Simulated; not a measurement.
# EuF2, PBE +U: a self-consistent calculation at fixed positions

Program: an electronic-structure code (development build), plane waves with its own PAW datasets. The cell is a known structure type with other elements put in, at an estimated volume. It was generated, and needn't be a real material.

## Input

Lengths are in Å, energies in eV and positions fractional. Keys for the starting density, mixing and convergence are left out.

```yaml
crystal:
  lattice:
    - [0.0, 2.9851365, 2.9851365]
    - [2.9851365, 0.0, 2.9851365]
    - [2.9851365, 2.9851365, 0.0]
  atoms:
    - { symbol: Eu, position: [0.0, 0.0, 0.0], spin: 7.0 }
    - { symbol: F, position: [0.25, 0.25, 0.25] }
    - { symbol: F, position: [0.75, 0.75, 0.75] }
kpoints:
  mp_grid: { grid: [5, 5, 5], shift: [0.0, 0.0, 0.0] }
magnetization:
  spin_polarized: true
scf:
  occupations: { method: fermi_dirac }
hamiltonian:
  pseudopotentials: { kind: paw }
  xc: pbe
  hubbard:
    projectors: all-electron-ortho-atomic
    sites: [{ species: Eu, l: f, u_eff: 2.82 }]
basis:
  ecutwfc: 420
```

## Result

- Free energy: -10388.8667 eV per cell, -3462.9556 eV per atom (its zero depends on the PAW datasets)
- Energy extrapolated to zero smearing: -10388.8661 eV per cell
- Valence electrons: 31
- k-points at the start of the run: 10
- Spin: collinear
- Total spin moment of the cell: about 7.0 μB

Electrons near each atom are the smooth valence density's integral over a sphere (radii in Å: Eu 1.40, F 0.96). The spheres may overlap, only waves up to 11 Å⁻¹ are summed, and the values aren't ionic charges. The spin moments are the program's own, from other spheres that don't overlap.

| Atom | Electrons | Spin moment, μB |
|---|---|---|
| Eu 1 | 14.82 | 6.80 |
| F 2 | 6.70 | 0.00 |
| F 3 | 6.70 | 0.00 |

Eigenvalues of the Hubbard occupation matrices (spin up; spin down):

- Eu 1 4f: 1.00 1.00 1.00 1.00 1.00 1.00 1.00; 0.00 0.00 0.00 0.00 0.00 0.00 0.01

Long-wave Fourier components of the smooth valence density, as its integral over the cell times exp(-iG·r), in electrons:

| h k l | d, Å | Re | Im |
|---|---|---|---|
| 0 0 1 | 3.447 | 11.0 | 0.00 |
| 0 1 0 | 3.447 | 11.0 | 0.00 |
| 1 0 0 | 3.447 | 11.0 | 0.00 |
| 1 1 1 | 3.447 | 11.0 | 0.00 |
| 0 1 1 | 2.985 | -1.26 | 0.00 |
| 1 0 1 | 2.985 | -1.26 | 0.00 |
| 1 1 0 | 2.985 | -1.26 | 0.00 |
| 0 1 -1 | 2.111 | 15.1 | 0.00 |
| 1 0 -1 | 2.111 | 15.1 | 0.00 |
| 1 1 2 | 2.111 | 15.1 | 0.00 |
| 1 2 1 | 2.111 | 15.1 | 0.00 |
| 1 -1 0 | 2.111 | 15.1 | 0.00 |
| 2 1 1 | 2.111 | 15.1 | 0.00 |
| 1 1 -1 | 1.800 | 5.07 | 0.00 |

This state isn't known to be the ground state.
